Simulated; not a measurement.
# NH3, a composed functional: a self-consistent calculation at fixed positions

Program: an electronic-structure code (development build), plane waves with its own PAW datasets. The system is an isolated atom, molecule or cluster in a periodic box.

## Input

Lengths are in Å, energies in eV and positions fractional. Keys for the starting density, mixing and convergence are left out.

```yaml
crystal:
  lattice:
    - [11.568012, 0.0, 0.0]
    - [0.0, 12.16342, 0.0]
    - [0.0, 0.0, 11.659272]
  atoms:
    - { symbol: "N", position: [0.532768757, 0.495005714, 0.498202736] }
    - { symbol: H, position: [0.543945919, 0.566270087, 0.547294359] }
    - { symbol: H, position: [0.517078105, 0.433729913, 0.547515569] }
    - { symbol: H, position: [0.456054081, 0.507142701, 0.452484431] }
kpoints:
  mp_grid: { grid: [1, 1, 1], shift: [0.0, 0.0, 0.0] }
magnetization:
  spin_polarized: false
scf:
  occupations: { method: fixed }
  lower_state_search: "off"
hamiltonian:
  pseudopotentials: { kind: paw }
  xc: { exchange: { b88: 0.87, pbe: 0.13 }, correlation: lyp }
basis:
  ecutwfc: 420
```

## Result

- Free energy: -433.7649 eV per cell, -108.4412 eV per atom (its zero depends on the PAW datasets)
- Valence electrons: 8
- k-points at the start of the run: 1
- Spin: not polarised

Electrons near each atom are the smooth valence density's integral over a sphere (radii in Å: N 1.02, H 0.66). The spheres may overlap, only waves up to 11 Å⁻¹ are summed, and the values aren't ionic charges.

| Atom | Electrons |
|---|---|
| N 1 | 5.43 |
| H 2 | 0.91 |
| H 3 | 1.08 |
| H 4 | 0.91 |

Long-wave Fourier components of the smooth valence density, as its integral over the cell times exp(-iG·r), in electrons:

| h k l | d, Å | Re | Im |
|---|---|---|---|
| 0 1 0 | 12.163 | -7.65 | -0.14 |
| 0 0 1 | 11.659 | -7.65 | 0.14 |
| 1 0 0 | 11.568 | -7.55 | 1.21 |
| 0 1 1 | 8.417 | 7.32 | 0.03 |
| 0 1 -1 | 8.417 | 7.32 | 0.24 |
| 1 1 0 | 8.382 | 7.23 | -1.02 |
| 1 -1 0 | 8.382 | 7.22 | -1.29 |
| 1 0 1 | 8.212 | 7.14 | -1.31 |
| 1 0 -1 | 8.212 | 7.30 | -1.03 |
| 1 1 1 | 6.806 | -6.84 | 1.07 |
| 1 1 -1 | 6.806 | -7.00 | 0.89 |
| 1 -1 1 | 6.806 | -6.83 | 1.37 |
| 1 -1 -1 | 6.806 | -6.99 | 1.12 |
| 0 2 0 | 6.082 | 6.71 | 0.25 |

This state isn't known to be the ground state.
